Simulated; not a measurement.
# Re2Ga2B2, LDA with spin-orbit coupling: a self-consistent calculation at fixed positions

Program: an electronic-structure code (development build), plane waves with its own PAW datasets. The cell is a known structure type with other elements put in, at an estimated volume. It was generated, and needn't be a real material.

## Input

Lengths are in Å, energies in eV and positions fractional. Keys for the starting density, mixing and convergence are left out.

```yaml
crystal:
  lattice:
    - [3.00848036, 0.0, 0.0]
    - [0.0, 3.00848036, 0.0]
    - [0.0, 0.0, 7.58571645]
  atoms:
    - { symbol: Re, position: [0.75, 0.75, 0.73063], spin: 2, spin_axis: [0.0, 0.0, 1.0] }
    - { symbol: Re, position: [0.25, 0.25, 0.26937], spin: 2, spin_axis: [0.0, 0.0, 1.0] }
    - { symbol: Ga, position: [0.25, 0.25, 0.9146] }
    - { symbol: Ga, position: [0.75, 0.75, 0.0854] }
    - { symbol: B, position: [0.75, 0.75, 0.4152] }
    - { symbol: B, position: [0.25, 0.25, 0.5848] }
kpoints:
  mp_grid: { grid: [6, 6, 3], shift: [0.5, 0.5, 0.0] }
magnetization:
  noncollinear: true
  spin_orbit: true
scf:
  occupations: { method: cold, width: 0.0804 }
hamiltonian:
  pseudopotentials: { kind: paw_fr }
  xc: lda
basis:
  ecutwfc: 420
```

## Result

- Free energy: -28978.2779 eV per cell, -4829.7130 eV per atom (its zero depends on the PAW datasets)
- Energy extrapolated to zero smearing: -28978.2741 eV per cell
- Valence electrons: 62
- k-points at the start of the run: 12
- Spin: spinor wavefunctions
- Total spin moment of the cell: about (0.0, 0.0, 0.1) μB

Electrons near each atom are the smooth valence density's integral over a sphere (radii in Å: Re 1.40, Ga 1.40, B 1.15). The spheres may overlap, only waves up to 11 Å⁻¹ are summed, and the values aren't ionic charges. The spin moments are the program's own, under a smooth weight round each atom that overlaps its neighbours', so an atom can show some of a neighbour's spin and they needn't add up to the total.

| Atom | Electrons | Spin moment (x, y, z), μB |
|---|---|---|
| Re 1 | 14.00 | 0.00, 0.00, 0.02 |
| Re 2 | 14.00 | 0.00, 0.00, 0.02 |
| Ga 3 | 13.04 | 0.00, 0.00, 0.01 |
| Ga 4 | 13.04 | 0.00, 0.00, 0.01 |
| B 5 | 2.69 | 0.00, 0.00, 0.01 |
| B 6 | 2.69 | 0.00, 0.00, 0.01 |

Long-wave Fourier components of the smooth valence density, as its integral over the cell times exp(-iG·r), in electrons:

| h k l | d, Å | Re | Im |
|---|---|---|---|
| 0 0 1 | 7.586 | 13.0 | 0.00 |
| 0 0 2 | 3.793 | -8.21 | 0.00 |
| 0 1 1 | 2.797 | -4.97 | 0.00 |
| 0 1 -1 | 2.797 | 4.97 | 0.00 |
| 1 0 1 | 2.797 | -4.97 | 0.00 |
| 1 0 -1 | 2.797 | 4.97 | 0.00 |
| 0 0 3 | 2.529 | 4.13 | 0.00 |
| 0 1 2 | 2.357 | 15.2 | 0.00 |
| 0 1 -2 | 2.357 | -15.2 | 0.00 |
| 1 0 2 | 2.357 | 15.2 | 0.00 |
| 1 0 -2 | 2.357 | -15.2 | 0.00 |
| 1 1 0 | 2.127 | -25.8 | 0.00 |
| 1 -1 0 | 2.127 | 25.8 | 0.00 |
| 1 1 1 | 2.048 | -10.2 | 0.00 |

This state isn't known to be the ground state.
